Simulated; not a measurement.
# H2, r2SCAN: a self-consistent calculation at fixed positions

Program: an electronic-structure code (development build), plane waves with its own PAW datasets. The system is an isolated atom, molecule or cluster in a periodic box.

## Input

Lengths are in Å, energies in eV and positions fractional. Keys for the starting density, mixing and convergence are left out.

```yaml
crystal:
  lattice:
    - [11.7983, 0.0, 0.0]
    - [0.0, 11.245583, 0.0]
    - [0.0, 0.0, 10.970718]
  atoms:
    - { symbol: H, position: [0.038565, 0.481703, 0.067501] }
    - { symbol: H, position: [0.066051, 0.44736, 0.052367] }
kpoints:
  mp_grid: { grid: [1, 1, 1], shift: [0.0, 0.0, 0.0] }
magnetization:
  spin_polarized: false
scf:
  occupations: { method: cold, width: 0.0231 }
  lower_state_search: "off"
hamiltonian:
  pseudopotentials: { kind: paw }
  xc: r2scan
basis:
  ecutwfc: 500
```

## Result

- Free energy: -30.5585 eV per cell, -15.2792 eV per atom (its zero depends on the PAW datasets)
- Energy extrapolated to zero smearing: -30.5585 eV per cell
- Valence electrons: 2
- k-points at the start of the run: 1
- Spin: not polarised

Electrons near each atom are the smooth valence density's integral over a sphere (radii in Å: H 0.66). The spheres may overlap, only waves up to 11 Å⁻¹ are summed, and the values aren't ionic charges.

| Atom | Electrons |
|---|---|
| H 1 | 1.03 |
| H 2 | 1.03 |

Long-wave Fourier components of the smooth valence density, as its integral over the cell times exp(-iG·r), in electrons:

| h k l | d, Å | Re | Im |
|---|---|---|---|
| 1 0 0 | 11.798 | 1.84 | -0.63 |
| 0 1 0 | 11.246 | -1.89 | -0.43 |
| 0 0 1 | 10.971 | 1.80 | -0.71 |
| 1 1 0 | 8.140 | -1.89 | 0.20 |
| 1 -1 0 | 8.140 | -1.60 | 0.98 |
| 1 0 1 | 8.034 | 1.44 | -1.23 |
| 1 0 -1 | 8.034 | 1.88 | 0.09 |
| 0 1 1 | 7.853 | -1.85 | 0.29 |
| 0 1 -1 | 7.853 | -1.56 | -1.06 |
| 1 1 1 | 6.537 | -1.63 | 0.85 |
| 1 1 -1 | 6.537 | -1.77 | -0.49 |
| 1 -1 1 | 6.537 | -1.10 | 1.47 |
| 1 -1 -1 | 6.537 | -1.79 | 0.32 |
| 2 0 0 | 5.899 | 1.42 | -1.10 |

This state isn't known to be the ground state.
